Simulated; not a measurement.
# Ge8Li4Ca4, a composed functional: a self-consistent calculation at fixed positions

Program: an electronic-structure code (development build), plane waves with its own PAW datasets. The cell is a known structure type with other elements put in, at an estimated volume, with no exact symmetry. It was generated, and needn't be a real material.

## Input

Lengths are in Å, energies in eV and positions fractional. Keys for the starting density, mixing and convergence are left out.

```yaml
crystal:
  lattice:
    - [8.038689, -0.01933209, 0.11868125]
    - [-0.00941494, 3.75974433, 0.05734816]
    - [0.15838856, 0.15716182, 10.80565136]
  atoms:
    - { symbol: Ge, position: [0.672352, 0.246884, 0.678809] }
    - { symbol: Ge, position: [0.845955, 0.745388, 0.173384] }
    - { symbol: Ge, position: [0.160563, 0.254658, 0.822921] }
    - { symbol: Ge, position: [0.341857, 0.749618, 0.323758] }
    - { symbol: Li, position: [0.987964, 0.245766, 0.614215] }
    - { symbol: Li, position: [0.506431, 0.74231, 0.11858] }
    - { symbol: Li, position: [0.495587, 0.238931, 0.883772] }
    - { symbol: Li, position: [0.004796, 0.755156, 0.38357] }
    - { symbol: Ge, position: [0.218206, 0.247292, 0.439508] }
    - { symbol: Ge, position: [0.275975, 0.76149, 0.940924] }
    - { symbol: Ge, position: [0.716929, 0.246414, 0.065717] }
    - { symbol: Ge, position: [0.774508, 0.739853, 0.561197] }
    - { symbol: Ca, position: [0.13064, 0.2334, 0.135021] }
    - { symbol: Ca, position: [0.368578, 0.756442, 0.632979] }
    - { symbol: Ca, position: [0.636621, 0.245154, 0.356903] }
    - { symbol: Ca, position: [0.861113, 0.742259, 0.864461] }
kpoints:
  mp_grid: { grid: [3, 5, 2], shift: [0.0, 0.5, 0.5] }
magnetization:
  spin_polarized: false
scf:
  occupations: { method: fermi_dirac }
  lower_state_search: "off"
hamiltonian:
  pseudopotentials: { kind: paw }
  xc: { exchange: { pbe: 0.22, rpw86: 0.78 }, correlation: pbe }
basis:
  ecutwfc: 420
```

## Result

- Free energy: -42712.9685 eV per cell, -2669.5605 eV per atom (its zero depends on the PAW datasets)
- Energy extrapolated to zero smearing: -42712.8768 eV per cell
- Valence electrons: 164
- k-points at the start of the run: 15
- Spin: not polarised

Electrons near each atom are the smooth valence density's integral over a sphere (radii in Å: Ge 1.40, Li 1.40, Ca 1.40). The spheres may overlap, only waves up to 11 Å⁻¹ are summed, and the values aren't ionic charges.

| Atom | Electrons |
|---|---|
| Ge 1 | 13.13 |
| Ge 2 | 13.11 |
| Ge 3 | 13.07 |
| Ge 4 | 13.07 |
| Li 5 | 2.89 |
| Li 6 | 2.87 |
| Li 7 | 2.82 |
| Li 8 | 2.86 |
| Ge 9 | 13.08 |
| Ge 10 | 13.06 |
| Ge 11 | 13.10 |
| Ge 12 | 13.12 |
| Ca 13 | 8.48 |
| Ca 14 | 8.46 |
| Ca 15 | 8.49 |
| Ca 16 | 8.49 |

Long-wave Fourier components of the smooth valence density, as its integral over the cell times exp(-iG·r), in electrons:

| h k l | d, Å | Re | Im |
|---|---|---|---|
| 0 0 1 | 10.799 | 0.45 | -0.66 |
| 1 0 0 | 8.036 | 0.84 | 0.96 |
| 1 0 1 | 6.540 | 10.1 | 0.39 |
| 1 0 -1 | 6.357 | 11.0 | -0.54 |
| 0 0 2 | 5.399 | 2.00 | -1.07 |
| 1 0 2 | 4.544 | 42.5 | -2.07 |
| 1 0 -2 | 4.422 | -42.0 | -1.09 |
| 2 0 0 | 4.018 | -55.9 | -0.46 |
| 2 0 1 | 3.803 | 9.33 | -3.18 |
| 0 1 0 | 3.759 | 1.10 | -0.02 |
| 2 0 -1 | 3.730 | -7.73 | 1.78 |
| 0 0 3 | 3.599 | -0.60 | -0.60 |
| 0 1 1 | 3.583 | 9.46 | -0.54 |
| 0 1 -1 | 3.517 | -7.64 | 0.40 |

This state isn't known to be the ground state.
